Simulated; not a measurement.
# PtFe2Si2, PBE: a self-consistent calculation at fixed positions

Program: an electronic-structure code (development build), plane waves with its own PAW datasets. The cell is a known structure type with other elements put in, at an estimated volume. It was generated, and needn't be a real material.

## Input

Lengths are in Å, energies in eV and positions fractional. Keys for the starting density, mixing and convergence are left out.

```yaml
crystal:
  lattice:
    - [0.0, 3.399318, 0.0]
    - [3.399318, 0.0, 0.0]
    - [1.699659, 1.699659, -6.190986]
  atoms:
    - { symbol: Pt, position: [0.0, 0.0, 0.0] }
    - { symbol: Fe, position: [0.75, 0.25, 0.5] }
    - { symbol: Fe, position: [0.25, 0.75, 0.5] }
    - { symbol: Si, position: [0.37, 0.37, 0.26] }
    - { symbol: Si, position: [0.63, 0.63, 0.74] }
kpoints:
  mp_grid: { grid: [6, 6, 3], shift: [0.0, 0.0, 0.5] }
magnetization:
  spin_polarized: false
scf:
  occupations: { method: fermi_dirac, width: 0.0905 }
  lower_state_search: "off"
hamiltonian:
  pseudopotentials: { kind: paw }
  xc: pbe
basis:
  ecutwfc: 420
```

## Result

- Free energy: -22754.2314 eV per cell, -4550.8463 eV per atom (its zero depends on the PAW datasets)
- Energy extrapolated to zero smearing: -22754.1378 eV per cell
- Valence electrons: 58
- k-points at the start of the run: 34
- Spin: not polarised

Electrons near each atom are the smooth valence density's integral over a sphere (radii in Å: Pt 1.40, Fe 1.40, Si 1.40). The spheres may overlap, only waves up to 11 Å⁻¹ are summed, and the values aren't ionic charges.

| Atom | Electrons |
|---|---|
| Pt 1 | 16.71 |
| Fe 2 | 16.51 |
| Fe 3 | 16.51 |
| Si 4 | 3.71 |
| Si 5 | 3.71 |

Long-wave Fourier components of the smooth valence density, as its integral over the cell times exp(-iG·r), in electrons:

| h k l | d, Å | Re | Im |
|---|---|---|---|
| 0 0 1 | 6.191 | -13.9 | 0.00 |
| 0 1 0 | 3.278 | 9.97 | 0.00 |
| 0 1 1 | 3.278 | 9.97 | 0.00 |
| 1 0 0 | 3.278 | 9.97 | 0.00 |
| 1 0 1 | 3.278 | 9.97 | 0.00 |
| 0 0 2 | 3.095 | 32.3 | 0.00 |
| 0 1 2 | 2.624 | 10.5 | 0.00 |
| 0 1 -1 | 2.624 | 10.5 | 0.00 |
| 1 0 2 | 2.624 | 10.5 | 0.00 |
| 1 0 -1 | 2.624 | 10.5 | 0.00 |
| 1 1 1 | 2.404 | -10.5 | 0.00 |
| 1 -1 0 | 2.404 | -10.5 | 0.00 |
| 1 1 0 | 2.241 | 26.1 | 0.00 |
| 1 1 2 | 2.241 | 26.1 | 0.00 |

This state isn't known to be the ground state.
